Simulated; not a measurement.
# H4K2N2, revPBE: a self-consistent calculation at fixed positions

Program: an electronic-structure code (development build), plane waves with its own PAW datasets. The cell matches entry 1537494 of the Crystallography Open Database, at 1.029 times its volume per atom.

## Input

Lengths are in Å, energies in eV and positions fractional. Keys for the starting density, mixing and convergence are left out.

```yaml
crystal:
  lattice:
    - [4.63022584, 0.0, 0.0]
    - [0.0, 3.94164886, 0.0]
    - [-0.63493461, 0.0, 6.25084526]
  atoms:
    - { symbol: H, position: [0.29, 0.04, 0.88] }
    - { symbol: H, position: [0.71, 0.54, 0.12] }
    - { symbol: H, position: [0.71, 0.96, 0.12] }
    - { symbol: H, position: [0.29, 0.46, 0.88] }
    - { symbol: K, position: [0.228, 0.25, 0.295] }
    - { symbol: K, position: [0.772, 0.75, 0.705] }
    - { symbol: "N", position: [0.289, 0.25, 0.778] }
    - { symbol: "N", position: [0.711, 0.75, 0.222] }
kpoints:
  mp_grid: { grid: [4, 5, 3], shift: [0.0, 0.0, 0.5] }
magnetization:
  spin_polarized: false
scf:
  occupations: { method: cold, width: 0.1845 }
  lower_state_search: "off"
hamiltonian:
  pseudopotentials: { kind: paw }
  xc: revpbe
basis:
  ecutwfc: 420
```

## Result

- Free energy: -3918.3449 eV per cell, -489.7931 eV per atom (its zero depends on the PAW datasets)
- Energy extrapolated to zero smearing: -3918.3449 eV per cell
- Valence electrons: 32
- k-points at the start of the run: 21
- Spin: not polarised

Electrons near each atom are the smooth valence density's integral over a sphere (radii in Å: H 0.66, K 1.40, N 1.02). The spheres may overlap, only waves up to 11 Å⁻¹ are summed, and the values aren't ionic charges.

| Atom | Electrons |
|---|---|
| H 1 | 0.93 |
| H 2 | 0.93 |
| H 3 | 0.93 |
| H 4 | 0.93 |
| K 5 | 7.83 |
| K 6 | 7.83 |
| N 7 | 5.13 |
| N 8 | 5.13 |

Long-wave Fourier components of the smooth valence density, as its integral over the cell times exp(-iG·r), in electrons:

| h k l | d, Å | Re | Im |
|---|---|---|---|
| 0 0 1 | 6.251 | -0.09 | 0.00 |
| 1 0 0 | 4.606 | -1.07 | 0.00 |
| 1 0 -1 | 3.901 | 0.52 | 0.00 |
| 1 0 1 | 3.541 | -2.98 | 0.00 |
| 0 1 1 | 3.334 | -2.34 | 0.00 |
| 0 1 -1 | 3.334 | 2.34 | 0.00 |
| 0 0 2 | 3.125 | -15.7 | 0.00 |
| 1 1 0 | 2.995 | -17.6 | 0.00 |
| 1 -1 0 | 2.995 | 17.6 | 0.00 |
| 1 1 -1 | 2.773 | 4.07 | 0.00 |
| 1 -1 -1 | 2.773 | -4.07 | 0.00 |
| 1 0 -2 | 2.717 | -8.62 | 0.00 |
| 1 1 1 | 2.634 | -1.66 | 0.00 |
| 1 -1 1 | 2.634 | 1.66 | 0.00 |

This state isn't known to be the ground state.
